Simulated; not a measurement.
# Cs2Y2Zn2Te6, r2SCAN: a self-consistent calculation at fixed positions

Program: an electronic-structure code (development build), plane waves with its own PAW datasets. The cell is a known structure type with other elements put in, at an estimated volume. It was generated, and needn't be a real material.

## Input

Lengths are in Å, energies in eV and positions fractional. Keys for the starting density, mixing and convergence are left out.

```yaml
crystal:
  lattice:
    - [4.356153, 0.0, 0.0]
    - [2.178076, -8.270471, 0.0]
    - [0.0, 0.0, -11.54927]
  atoms:
    - { symbol: Cs, position: [0.74394, 0.51212, 0.75] }
    - { symbol: Cs, position: [0.25606, 0.48788, 0.25] }
    - { symbol: "Y", position: [0.0, 0.0, 0.0] }
    - { symbol: "Y", position: [0.0, 0.0, 0.5] }
    - { symbol: Zn, position: [0.4603, 0.0794, 0.75] }
    - { symbol: Zn, position: [0.5397, 0.9206, 0.25] }
    - { symbol: Te, position: [0.3767, 0.2466, 0.94239] }
    - { symbol: Te, position: [0.6233, 0.7534, 0.44239] }
    - { symbol: Te, position: [0.6233, 0.7534, 0.05761] }
    - { symbol: Te, position: [0.3767, 0.2466, 0.55761] }
    - { symbol: Te, position: [0.05892, 0.88216, 0.75] }
    - { symbol: Te, position: [0.94108, 0.11784, 0.25] }
kpoints:
  mp_grid: { grid: [4, 2, 2], shift: [0.5, 0.5, 0.5] }
magnetization:
  spin_polarized: false
scf:
  occupations: { method: fermi_dirac }
  lower_state_search: "off"
hamiltonian:
  pseudopotentials: { kind: paw }
  xc: r2scan
basis:
  ecutwfc: 500
```

## Result

- Free energy: -67727.4440 eV per cell, -5643.9537 eV per atom (its zero depends on the PAW datasets)
- Energy extrapolated to zero smearing: -67727.4440 eV per cell
- Valence electrons: 160
- k-points at the start of the run: 4
- Spin: not polarised

Electrons near each atom are the smooth valence density's integral over a sphere (radii in Å: Cs 1.40, Y 1.40, Zn 1.40, Te 1.40). The spheres may overlap, only waves up to 11 Å⁻¹ are summed, and the values aren't ionic charges.

| Atom | Electrons |
|---|---|
| Cs 1 | 6.69 |
| Cs 2 | 6.69 |
| Y 3 | 8.79 |
| Y 4 | 8.79 |
| Zn 5 | 11.24 |
| Zn 6 | 11.24 |
| Te 7 | 14.25 |
| Te 8 | 14.25 |
| Te 9 | 14.25 |
| Te 10 | 14.25 |
| Te 11 | 14.27 |
| Te 12 | 14.27 |

Long-wave Fourier components of the smooth valence density, as its integral over the cell times exp(-iG·r), in electrons:

| h k l | d, Å | Re | Im |
|---|---|---|---|
| 0 1 0 | 8.271 | 47.1 | 0.00 |
| 0 1 1 | 6.724 | 10.5 | 0.00 |
| 0 1 -1 | 6.724 | -10.5 | 0.00 |
| 0 0 2 | 5.775 | -3.24 | 0.00 |
| 0 1 2 | 4.735 | -9.41 | 0.00 |
| 0 1 -2 | 4.735 | -9.41 | 0.00 |
| 1 0 0 | 4.213 | -17.1 | 0.00 |
| 1 1 0 | 4.213 | -17.1 | 0.00 |
| 0 2 0 | 4.135 | -11.4 | 0.00 |
| 1 0 1 | 3.958 | 15.4 | 0.00 |
| 1 0 -1 | 3.958 | -15.4 | 0.00 |
| 1 1 1 | 3.958 | -15.4 | 0.00 |
| 1 1 -1 | 3.958 | 15.4 | 0.00 |
| 0 2 1 | 3.893 | -4.84 | 0.00 |

This state isn't known to be the ground state.
